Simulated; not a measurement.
# Au2Ge4Si2Li, r2SCAN: a self-consistent calculation at fixed positions

Program: an electronic-structure code (development build), plane waves with its own PAW datasets. The cell is a known structure type with other elements put in, then strained and with its atoms displaced. It was generated, and needn't be a real material.

## Input

Lengths are in Å, energies in eV and positions fractional. Keys for the starting density, mixing and convergence are left out.

```yaml
crystal:
  lattice:
    - [3.751991, -0.014323, 0.008852]
    - [1.912385, -9.993208, 0.246368]
    - [-0.009331, 0.100381, -4.020291]
  atoms:
    - { symbol: Au, position: [0.156879, 0.680202, 0.976683] }
    - { symbol: Au, position: [0.845695, 0.326986, 0.989624] }
    - { symbol: Ge, position: [0.025384, 0.886219, 0.500164] }
    - { symbol: Ge, position: [0.942933, 0.116136, 0.510322] }
    - { symbol: Ge, position: [0.455441, 0.123588, 0.984158] }
    - { symbol: Ge, position: [0.613223, 0.877323, 0.002017] }
    - { symbol: Si, position: [0.271089, 0.423306, 0.50931] }
    - { symbol: Si, position: [0.716958, 0.574588, 0.489764] }
    - { symbol: Li, position: [0.997849, 0.009028, 0.020368] }
kpoints:
  mp_grid: { grid: [5, 2, 5], shift: [0.0, 0.0, 0.5] }
magnetization:
  spin_polarized: false
scf:
  occupations: { method: fermi_dirac, width: 0.0179 }
  lower_state_search: "off"
hamiltonian:
  pseudopotentials: { kind: paw }
  xc: r2scan
basis:
  ecutwfc: 500
```

## Result

- Free energy: -45015.8952 eV per cell, -5001.7661 eV per atom (its zero depends on the PAW datasets)
- Energy extrapolated to zero smearing: -45015.8943 eV per cell
- Valence electrons: 105
- k-points at the start of the run: 26
- Spin: not polarised

Electrons near each atom are the smooth valence density's integral over a sphere (radii in Å: Au 1.40, Ge 1.40, Si 1.40, Li 1.40). The spheres may overlap, only waves up to 11 Å⁻¹ are summed, and the values aren't ionic charges.

| Atom | Electrons |
|---|---|
| Au 1 | 17.85 |
| Au 2 | 17.85 |
| Ge 3 | 13.19 |
| Ge 4 | 13.19 |
| Ge 5 | 13.13 |
| Ge 6 | 13.18 |
| Si 7 | 3.14 |
| Si 8 | 3.13 |
| Li 9 | 4.41 |

Long-wave Fourier components of the smooth valence density, as its integral over the cell times exp(-iG·r), in electrons:

| h k l | d, Å | Re | Im |
|---|---|---|---|
| 0 1 0 | 9.977 | 19.7 | -0.04 |
| 0 2 0 | 4.988 | -10.0 | 0.57 |
| 0 0 1 | 4.017 | 26.8 | 4.42 |
| 0 1 -1 | 3.791 | -8.20 | 0.52 |
| 1 1 0 | 3.692 | 13.6 | 5.69 |
| 1 0 0 | 3.682 | 19.1 | 5.99 |
| 0 1 1 | 3.664 | -7.44 | -0.18 |
| 0 3 0 | 3.326 | 1.19 | -1.70 |
| 1 2 0 | 3.278 | -23.6 | 4.09 |
| 1 -1 0 | 3.258 | -16.1 | 2.32 |
| 0 2 -1 | 3.206 | -18.7 | 2.37 |
| 0 2 1 | 3.056 | -13.4 | -1.17 |
| 1 3 0 | 2.744 | 7.34 | -2.46 |
| 1 1 -1 | 2.737 | -19.6 | 1.04 |

This state isn't known to be the ground state.
